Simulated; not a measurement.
# Cu2, PBE: a self-consistent calculation at fixed positions

Program: an electronic-structure code (development build), plane waves with its own PAW datasets. The cell is a known structure type with other elements put in, at an estimated volume. It was generated, and needn't be a real material.

## Input

Lengths are in Å, energies in eV and positions fractional. Keys for the starting density, mixing and convergence are left out.

```yaml
crystal:
  lattice:
    - [3.018351, 0.0, 0.0]
    - [-1.509175, 2.613971, 0.0]
    - [0.0, 0.0, 4.902131]
  atoms:
    - { symbol: Cu, position: [0.33333, 0.66667, 0.25] }
    - { symbol: Cu, position: [0.66666, 0.33333, 0.75] }
kpoints:
  mp_grid: { grid: [7, 7, 4], shift: [0.0, 0.0, 0.0] }
magnetization:
  spin_polarized: false
scf:
  occupations: { method: gaussian, width: 0.1639 }
hamiltonian:
  pseudopotentials: { kind: paw }
  xc: pbe
basis:
  ecutwfc: 420
```

## Result

- Free energy: -13248.8665 eV per cell, -6624.4332 eV per atom (its zero depends on the PAW datasets)
- Energy extrapolated to zero smearing: -13248.8626 eV per cell
- Valence electrons: 38
- k-points at the start of the run: 24
- Spin: not polarised

Electrons near each atom are the smooth valence density's integral over a sphere (radii in Å: Cu 1.40). The spheres may overlap, only waves up to 11 Å⁻¹ are summed, and the values aren't ionic charges.

| Atom | Electrons |
|---|---|
| Cu 1 | 18.01 |
| Cu 2 | 18.01 |

Long-wave Fourier components of the smooth valence density, as its integral over the cell times exp(-iG·r), in electrons:

| h k l | d, Å | Re | Im |
|---|---|---|---|
| 0 1 0 | 2.614 | -13.6 | 0.00 |
| 1 -1 0 | 2.614 | -13.6 | 0.00 |
| 1 0 0 | 2.614 | -13.6 | 0.00 |
| 0 0 2 | 2.451 | -26.2 | 0.00 |
| 0 1 1 | 2.307 | 21.8 | 0.00 |
| 0 1 -1 | 2.307 | -21.8 | 0.00 |
| 1 0 1 | 2.307 | -21.8 | 0.00 |
| 1 0 -1 | 2.307 | 21.8 | 0.00 |
| 1 -1 1 | 2.307 | 21.8 | 0.00 |
| 1 -1 -1 | 2.307 | -21.8 | 0.00 |
| 0 1 2 | 1.788 | 10.4 | 0.00 |
| 0 1 -2 | 1.788 | 10.4 | 0.00 |
| 1 -1 2 | 1.788 | 10.4 | 0.00 |
| 1 -1 -2 | 1.788 | 10.4 | 0.00 |

This state isn't known to be the ground state.
